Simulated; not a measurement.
# Sb2Te2I2, PBE with spin-orbit coupling: a self-consistent calculation at fixed positions

Program: an electronic-structure code (development build), plane waves with its own PAW datasets. The cell is strained, with displaced atoms. It was generated, and needn't be a real material.

## Input

Lengths are in Å, energies in eV and positions fractional. Keys for the starting density, mixing and convergence are left out.

```yaml
crystal:
  lattice:
    - [7.579019, 0.028986, 0.000621]
    - [0.432771, 5.985521, 3.909756]
    - [-1.18313, -1.040035, 3.934802]
  atoms:
    - { symbol: Sb, position: [0.745974, 0.514707, 0.623446] }
    - { symbol: Sb, position: [0.248999, 0.481651, 0.388725] }
    - { symbol: Te, position: [0.092287, 0.255096, 0.923463] }
    - { symbol: Te, position: [0.907234, 0.747098, 0.065976] }
    - { symbol: I, position: [0.63761, 0.210225, 0.214997] }
    - { symbol: I, position: [0.358553, 0.799492, 0.772046] }
kpoints:
  mp_grid: { grid: [3, 3, 5], shift: [0.0, 0.0, 0.0] }
magnetization:
  noncollinear: true
  spin_orbit: true
scf:
  occupations: { method: cold, width: 0.0626 }
hamiltonian:
  pseudopotentials: { kind: paw_fr }
  xc: pbe
basis:
  ecutwfc: 420
```

## Result

- Free energy: -41972.2975 eV per cell, -6995.3829 eV per atom (its zero depends on the PAW datasets)
- Energy extrapolated to zero smearing: -41972.2975 eV per cell
- Valence electrons: 96
- k-points at the start of the run: 23
- Spin: spinor wavefunctions, with every site's spin moment under 0.01 μB

Electrons near each atom are the smooth valence density's integral over a sphere (radii in Å: Sb 1.40, Te 1.40, I 1.40). The spheres may overlap, only waves up to 11 Å⁻¹ are summed, and the values aren't ionic charges.

| Atom | Electrons |
|---|---|
| Sb 1 | 12.91 |
| Sb 2 | 12.92 |
| Te 3 | 14.07 |
| Te 4 | 14.06 |
| I 5 | 15.06 |
| I 6 | 15.05 |

Long-wave Fourier components of the smooth valence density, as its integral over the cell times exp(-iG·r), in electrons:

| h k l | d, Å | Re | Im |
|---|---|---|---|
| 1 0 0 | 7.187 | 4.06 | -0.21 |
| 0 1 0 | 6.782 | -18.5 | -0.52 |
| 1 1 0 | 5.368 | -1.39 | -0.28 |
| 1 -1 0 | 4.588 | -8.70 | -0.92 |
| 1 0 -1 | 3.953 | 4.73 | 1.01 |
| 0 1 1 | 3.931 | 1.43 | -0.35 |
| 0 0 1 | 3.861 | 9.14 | 1.44 |
| 1 -1 -1 | 3.835 | 8.87 | -1.12 |
| 2 0 0 | 3.594 | -15.7 | -0.69 |
| 2 1 0 | 3.402 | -22.3 | 1.05 |
| 0 2 0 | 3.391 | -20.6 | 1.88 |
| 1 2 0 | 3.270 | 8.21 | -0.68 |
| 2 0 -1 | 3.168 | 32.4 | 0.60 |
| 1 1 1 | 3.160 | 29.8 | 0.20 |

This state isn't known to be the ground state.
